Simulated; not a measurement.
# O10La3Re2, a composed functional: a self-consistent calculation at fixed positions

Program: an electronic-structure code (development build), plane waves with its own PAW datasets. The cell is a slab in vacuum. It was generated, and needn't be a real material.

## Input

Lengths are in Å, energies in eV and positions fractional. Keys for the starting density, mixing and convergence are left out.

```yaml
crystal:
  lattice:
    - [6.919469, 0.0, 0.0]
    - [1.701611, -5.151746, 0.0]
    - [0.0, 0.0, 20.98796481]
  atoms:
    - { symbol: O, position: [0.568827, 0.676084, 0.41924227] }
    - { symbol: O, position: [0.677114, 0.279534, 0.57404633] }
    - { symbol: O, position: [0.81622, 0.885021, 0.475182] }
    - { symbol: O, position: [0.439035, 0.030085, 0.51067825] }
    - { symbol: La, position: [0.695398, 0.676432, 0.56255037] }
    - { symbol: La, position: [0.550306, 0.24596, 0.43997794] }
    - { symbol: O, position: [0.020866, 0.786003, 0.59500599] }
    - { symbol: O, position: [0.375725, 0.564083, 0.53166892] }
    - { symbol: O, position: [0.23804, 0.122052, 0.40905154] }
    - { symbol: O, position: [0.888059, 0.364282, 0.4641007] }
    - { symbol: La, position: [0.126574, 0.95414, 0.49551307] }
    - { symbol: Re, position: [0.869642, 0.624344, 0.40499401] }
    - { symbol: Re, position: [0.404515, 0.287031, 0.58143205] }
    - { symbol: O, position: [0.149161, 0.637755, 0.40978477] }
    - { symbol: O, position: [0.15364, 0.273848, 0.57949668] }
kpoints:
  mp_grid: { grid: [3, 4, 1], shift: [0.5, 0.5, 0.0] }
magnetization:
  spin_polarized: false
scf:
  occupations: { method: fermi_dirac }
  lower_state_search: "off"
hamiltonian:
  pseudopotentials: { kind: paw }
  xc: { exchange: { b88: 0.8, rpw86: 0.2 }, correlation: pbesol }
efield:
  axis: 3
  dipole_correction: true
basis:
  ecutwfc: 420
```

## Result

- Free energy: -46439.2477 eV per cell, -3095.9498 eV per atom (its zero depends on the PAW datasets)
- Energy extrapolated to zero smearing: -46439.0708 eV per cell
- Valence electrons: 123
- k-points at the start of the run: 6
- Spin: not polarised

Electrons near each atom are the smooth valence density's integral over a sphere (radii in Å: O 0.95, La 1.40, Re 1.40). The spheres may overlap, only waves up to 11 Å⁻¹ are summed, and the values aren't ionic charges.

| Atom | Electrons |
|---|---|
| O 1 | 5.57 |
| O 2 | 5.74 |
| O 3 | 5.75 |
| O 4 | 5.79 |
| La 5 | 8.28 |
| La 6 | 8.34 |
| O 7 | 5.44 |
| O 8 | 5.82 |
| O 9 | 5.49 |
| O 10 | 5.72 |
| La 11 | 8.41 |
| Re 12 | 13.91 |
| Re 13 | 14.76 |
| O 14 | 5.55 |
| O 15 | 5.71 |

Long-wave Fourier components of the smooth valence density, as the integral over the cell of the density times exp(-iG·r), in electrons:

| h k l | d, Å | Re | Im |
|---|---|---|---|
| 0 0 1 | 20.988 | -110 | -2.34 |
| 0 0 2 | 10.494 | 75.8 | 3.29 |
| 0 0 3 | 6.996 | -32.4 | -2.29 |
| 1 0 0 | 6.570 | -4.08 | 0.77 |
| 1 0 1 | 6.270 | 9.37 | -7.17 |
| 1 0 -1 | 6.270 | -0.22 | 5.59 |
| 1 0 2 | 5.569 | -13.8 | 11.8 |
| 1 0 -2 | 5.569 | 2.62 | -10.1 |
| 0 0 4 | 5.247 | -6.46 | -0.07 |
| 0 1 0 | 5.152 | -8.56 | -1.27 |
| 0 1 1 | 5.003 | 15.1 | 3.75 |
| 0 1 -1 | 5.003 | -2.74 | -0.60 |
| 1 1 0 | 4.862 | -13.8 | 8.97 |
| 1 0 3 | 4.789 | 15.7 | -13.6 |

This state isn't known to be the ground state.
